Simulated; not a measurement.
# Cs3GaF6, a composed functional: a self-consistent calculation at fixed positions

Program: an electronic-structure code (development build), plane waves with its own PAW datasets. The cell is a slab in vacuum. It was generated, and needn't be a real material.

## Input

Lengths are in Å, energies in eV and positions fractional. Keys for the starting density, mixing and convergence are left out.

```yaml
crystal:
  lattice:
    - [6.868241, 0.0, 0.0]
    - [3.567313, -5.869353, 0.0]
    - [0.0, 0.0, 21.13716985]
  atoms:
    - { symbol: Cs, position: [0.976951, 0.953106, 0.53375055] }
    - { symbol: Cs, position: [0.274776, 0.296555, 0.4021352] }
    - { symbol: Cs, position: [0.304404, 0.278941, 0.5978648] }
    - { symbol: Ga, position: [0.634862, 0.609961, 0.47041605] }
    - { symbol: F, position: [0.896002, 0.491654, 0.52116796] }
    - { symbol: F, position: [0.51769, 0.885142, 0.52198996] }
    - { symbol: F, position: [0.336163, 0.77906, 0.4116148] }
    - { symbol: F, position: [0.771765, 0.353485, 0.41832005] }
    - { symbol: F, position: [0.749193, 0.758103, 0.41619029] }
    - { symbol: F, position: [0.472541, 0.494915, 0.51929586] }
kpoints:
  mp_grid: { grid: [3, 3, 1], shift: [0.0, 0.0, 0.0] }
magnetization:
  spin_polarized: false
scf:
  occupations: { method: fermi_dirac }
  lower_state_search: "off"
hamiltonian:
  pseudopotentials: { kind: paw }
  xc: { exchange: slater, correlation: pbe }
efield:
  axis: 3
  dipole_correction: true
basis:
  ecutwfc: 420
```

## Result

- Free energy: -24710.8077 eV per cell, -2471.0808 eV per atom (its zero depends on the PAW datasets)
- Energy extrapolated to zero smearing: -24710.8059 eV per cell
- Valence electrons: 82
- k-points at the start of the run: 5
- Spin: not polarised

Electrons near each atom are the smooth valence density's integral over a sphere (radii in Å: Cs 1.40, Ga 1.40, F 0.96). The spheres may overlap, only waves up to 11 Å⁻¹ are summed, and the values aren't ionic charges.

| Atom | Electrons |
|---|---|
| Cs 1 | 6.63 |
| Cs 2 | 6.65 |
| Cs 3 | 6.67 |
| Ga 4 | 12.93 |
| F 5 | 6.66 |
| F 6 | 6.64 |
| F 7 | 6.59 |
| F 8 | 6.65 |
| F 9 | 6.63 |
| F 10 | 6.64 |

Long-wave Fourier components of the smooth valence density, as its integral over the cell times exp(-iG·r), in electrons:

| h k l | d, Å | Re | Im |
|---|---|---|---|
| 0 0 1 | 21.137 | -74.4 | -8.72 |
| 0 0 2 | 10.569 | 54.8 | 14.3 |
| 0 0 3 | 7.046 | -30.4 | -14.7 |
| 1 1 0 | 5.986 | -6.18 | -18.5 |
| 0 1 0 | 5.869 | -16.5 | 8.65 |
| 1 0 0 | 5.869 | -14.9 | 8.38 |
| 1 1 1 | 5.760 | -1.92 | 17.0 |
| 1 1 -1 | 5.760 | 11.1 | 19.1 |
| 0 1 1 | 5.655 | 20.3 | -6.15 |
| 0 1 -1 | 5.655 | 10.7 | -12.9 |
| 1 0 1 | 5.655 | 18.2 | -7.20 |
| 1 0 -1 | 5.655 | 9.49 | -11.9 |
| 0 0 4 | 5.284 | 9.29 | 9.78 |
| 1 1 2 | 5.209 | 10.5 | -15.0 |

This state isn't known to be the ground state.
